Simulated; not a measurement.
# O4Ta3NbN4, r2SCAN: a self-consistent calculation at fixed positions

Program: an electronic-structure code (development build), plane waves with its own PAW datasets. The cell is a crystal's, with a point defect. It was generated, and needn't be a real material.

## Input

Lengths are in Å, energies in eV and positions fractional. Keys for the starting density, mixing and convergence are left out.

```yaml
crystal:
  lattice:
    - [5.088599, -0.05985, 0.14793]
    - [-0.060682, 4.843839, -0.055525]
    - [-0.729787, -0.045989, 5.200217]
  atoms:
    - { symbol: O, position: [0.070751, 0.333455, 0.332799] }
    - { symbol: O, position: [0.933848, 0.845324, 0.161895] }
    - { symbol: O, position: [0.953606, 0.67045, 0.663344] }
    - { symbol: O, position: [0.062224, 0.175052, 0.8497] }
    - { symbol: Ta, position: [0.272603, 0.059522, 0.20378] }
    - { symbol: Ta, position: [0.727247, 0.538817, 0.303722] }
    - { symbol: Nb, position: [0.696221, 0.975807, 0.78264] }
    - { symbol: Ta, position: [0.305686, 0.434388, 0.718313] }
    - { symbol: "N", position: [0.433167, 0.75371, 0.464682] }
    - { symbol: "N", position: [0.544628, 0.24843, 0.011449] }
    - { symbol: "N", position: [0.573513, 0.251329, 0.495412] }
    - { symbol: "N", position: [0.444677, 0.73956, 0.972548] }
kpoints:
  mp_grid: { grid: [4, 4, 4], shift: [0.0, 0.5, 0.5] }
magnetization:
  spin_polarized: false
scf:
  occupations: { method: gaussian, width: 0.0107 }
  lower_state_search: "off"
hamiltonian:
  pseudopotentials: { kind: paw }
  xc: r2scan
basis:
  ecutwfc: 500
```

## Result

- Free energy: -38223.3254 eV per cell, -3185.2771 eV per atom (its zero depends on the PAW datasets)
- Energy extrapolated to zero smearing: -38223.3254 eV per cell
- Valence electrons: 96
- k-points at the start of the run: 32
- Spin: not polarised

Electrons near each atom are the smooth valence density's integral over a sphere (radii in Å: O 0.95, Ta 1.40, Nb 1.40, N 1.02). The spheres may overlap, only waves up to 11 Å⁻¹ are summed, and the values aren't ionic charges.

| Atom | Electrons |
|---|---|
| O 1 | 5.91 |
| O 2 | 5.84 |
| O 3 | 5.75 |
| O 4 | 5.87 |
| Ta 5 | 11.87 |
| Ta 6 | 11.65 |
| Nb 7 | 11.70 |
| Ta 8 | 11.70 |
| N 9 | 5.04 |
| N 10 | 5.25 |
| N 11 | 5.24 |
| N 12 | 5.08 |

Long-wave Fourier components of the smooth valence density, as its integral over the cell times exp(-iG·r), in electrons:

| h k l | d, Å | Re | Im |
|---|---|---|---|
| 0 0 1 | 5.218 | 0.20 | -0.26 |
| 1 0 0 | 5.058 | -5.70 | -0.64 |
| 0 1 0 | 4.842 | 0.44 | -3.68 |
| 1 0 -1 | 3.851 | 0.16 | 0.59 |
| 0 1 -1 | 3.587 | 12.2 | -1.41 |
| 1 -1 0 | 3.546 | 9.25 | -0.60 |
| 0 1 1 | 3.512 | 12.6 | -0.77 |
| 1 1 0 | 3.452 | -8.73 | 1.01 |
| 1 0 1 | 3.447 | -0.08 | -4.30 |
| 1 -1 -1 | 3.021 | 23.8 | 2.44 |
| 1 1 -1 | 3.007 | 23.0 | -0.09 |
| 1 -1 1 | 2.852 | -14.2 | -0.16 |
| 1 1 1 | 2.766 | -16.6 | 0.08 |
| 0 0 2 | 2.609 | -14.2 | 2.86 |

This state isn't known to be the ground state.
